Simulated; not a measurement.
# TbSbBa2O6, r2SCAN: a self-consistent calculation at fixed positions

Program: an electronic-structure code (development build), plane waves with its own PAW datasets. The cell is a known structure type with other elements put in, at an estimated volume. It was generated, and needn't be a real material.

## Input

Lengths are in Å, energies in eV and positions fractional. Keys for the starting density, mixing and convergence are left out.

```yaml
crystal:
  lattice:
    - [0.0, 4.27851703, 4.27851703]
    - [4.27851703, 0.0, 4.27851703]
    - [4.27851703, 4.27851703, 0.0]
  atoms:
    - { symbol: Tb, position: [0.0, 0.0, 0.0], spin: 6.0 }
    - { symbol: Sb, position: [0.5, 0.5, 0.5] }
    - { symbol: Ba, position: [0.25, 0.25, 0.25] }
    - { symbol: Ba, position: [0.75, 0.75, 0.75] }
    - { symbol: O, position: [0.731388585, 0.268611415, 0.268611415] }
    - { symbol: O, position: [0.268611415, 0.731388585, 0.731388585] }
    - { symbol: O, position: [0.268611415, 0.731388585, 0.268611415] }
    - { symbol: O, position: [0.731388585, 0.268611415, 0.731388585] }
    - { symbol: O, position: [0.268611415, 0.268611415, 0.731388585] }
    - { symbol: O, position: [0.731388585, 0.731388585, 0.268611415] }
kpoints:
  mp_grid: { grid: [4, 4, 4], shift: [0.0, 0.0, 0.0] }
magnetization:
  spin_polarized: true
scf:
  occupations: { method: fermi_dirac, width: 0.0548 }
hamiltonian:
  pseudopotentials: { kind: paw }
  xc: r2scan
basis:
  ecutwfc: 500
```

## Result

- Free energy: -31810.0546 eV per cell, -3181.0055 eV per atom (its zero depends on the PAW datasets)
- Energy extrapolated to zero smearing: -31810.0546 eV per cell
- Valence electrons: 90
- k-points at the start of the run: 8
- Spin: collinear
- Total spin moment of the cell: about 6.0 μB

Electrons near each atom are the smooth valence density's integral over a sphere (radii in Å: Tb 1.40, Sb 1.40, Ba 1.40, O 0.95). The spheres may overlap, only waves up to 11 Å⁻¹ are summed, and the values aren't ionic charges. The spin moments are the program's own, from other spheres that don't overlap.

| Atom | Electrons | Spin moment, μB |
|---|---|---|
| Tb 1 | 16.82 | 5.88 |
| Sb 2 | 13.99 | 0.00 |
| Ba 3 | 7.33 | 0.00 |
| Ba 4 | 7.33 | 0.00 |
| O 5 | 5.75 | 0.00 |
| O 6 | 5.75 | 0.00 |
| O 7 | 5.75 | 0.00 |
| O 8 | 5.75 | 0.00 |
| O 9 | 5.75 | 0.00 |
| O 10 | 5.75 | 0.00 |

Long-wave Fourier components of the smooth valence density, as its integral over the cell times exp(-iG·r), in electrons:

| h k l | d, Å | Re | Im |
|---|---|---|---|
| 0 1 0 | 4.940 | -0.39 | 0.00 |
| 1 0 0 | 4.940 | -0.39 | 0.00 |
| 1 1 1 | 4.940 | -0.39 | 0.00 |
| 0 0 1 | 4.940 | -0.39 | 0.00 |
| 0 1 1 | 4.279 | 25.0 | 0.00 |
| 1 0 1 | 4.279 | 25.0 | 0.00 |
| 1 1 0 | 4.279 | 25.0 | 0.00 |
| 1 2 1 | 3.025 | 18.5 | 0.00 |
| 1 -1 0 | 3.025 | 18.5 | 0.00 |
| 2 1 1 | 3.025 | 18.5 | 0.00 |
| 0 1 -1 | 3.025 | 18.5 | 0.00 |
| 1 0 -1 | 3.025 | 18.5 | 0.00 |
| 1 1 2 | 3.025 | 18.5 | 0.00 |
| 0 2 1 | 2.580 | 3.39 | 0.00 |

This state isn't known to be the ground state. An open f shell has many self-consistent states, and a run often ends in a higher one.
